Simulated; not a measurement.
# Ba2F2Zn2Sb2, a composed functional: a self-consistent calculation at fixed positions

Program: an electronic-structure code (development build), plane waves with its own PAW datasets. The cell is strained, with displaced atoms. It was generated, and needn't be a real material.

## Input

Lengths are in Å, energies in eV and positions fractional. Keys for the starting density, mixing and convergence are left out.

```yaml
crystal:
  lattice:
    - [4.428659, -0.022148, -0.124053]
    - [-0.022148, 4.401571, -0.016897]
    - [-0.273322, -0.03723, 10.155506]
  atoms:
    - { symbol: Ba, position: [0.768178, 0.749028, 0.351509] }
    - { symbol: Ba, position: [0.235447, 0.274569, 0.635412] }
    - { symbol: F, position: [0.274018, 0.78417, 0.511332] }
    - { symbol: F, position: [0.771209, 0.262964, 0.495644] }
    - { symbol: Zn, position: [0.313237, 0.788993, 0.981777] }
    - { symbol: Zn, position: [0.741972, 0.247633, 0.000824] }
    - { symbol: Sb, position: [0.271887, 0.21648, 0.154553] }
    - { symbol: Sb, position: [0.71221, 0.739348, 0.839007] }
kpoints:
  mp_grid: { grid: [4, 4, 2], shift: [0.0, 0.5, 0.0] }
magnetization:
  spin_polarized: false
scf:
  occupations: { method: fermi_dirac, width: 0.0117 }
  lower_state_search: "off"
hamiltonian:
  pseudopotentials: { kind: paw }
  xc: { exchange: slater, correlation: pbe }
basis:
  ecutwfc: 420
```

## Result

- Free energy: -31989.3879 eV per cell, -3998.6735 eV per atom (its zero depends on the PAW datasets)
- Energy extrapolated to zero smearing: -31989.3879 eV per cell
- Valence electrons: 88
- k-points at the start of the run: 16
- Spin: not polarised

Electrons near each atom are the smooth valence density's integral over a sphere (radii in Å: Ba 1.40, F 0.96, Zn 1.40, Sb 1.40). The spheres may overlap, only waves up to 11 Å⁻¹ are summed, and the values aren't ionic charges.

| Atom | Electrons |
|---|---|
| Ba 1 | 7.32 |
| Ba 2 | 7.37 |
| F 3 | 6.65 |
| F 4 | 6.65 |
| Zn 5 | 11.35 |
| Zn 6 | 11.21 |
| Sb 7 | 13.20 |
| Sb 8 | 13.25 |

Long-wave Fourier components of the smooth valence density, as its integral over the cell times exp(-iG·r), in electrons:

| h k l | d, Å | Re | Im |
|---|---|---|---|
| 0 0 1 | 10.144 | 13.7 | 1.42 |
| 0 0 2 | 5.072 | 20.8 | 1.02 |
| 1 0 0 | 4.423 | -7.62 | 0.52 |
| 0 1 0 | 4.401 | 4.11 | -0.13 |
| 1 0 -1 | 4.139 | 1.24 | 2.28 |
| 0 1 -1 | 4.049 | 14.9 | 2.59 |
| 0 1 1 | 4.026 | -8.66 | -2.90 |
| 1 0 1 | 3.975 | -15.2 | -0.92 |
| 1 0 -2 | 3.428 | 22.5 | 1.05 |
| 0 0 3 | 3.381 | -5.96 | 3.39 |
| 0 1 -2 | 3.337 | 28.9 | -0.54 |
| 0 1 2 | 3.311 | -23.4 | -3.64 |
| 1 0 2 | 3.247 | -26.3 | -1.59 |
| 1 -1 0 | 3.136 | -3.34 | -0.19 |

This state isn't known to be the ground state.
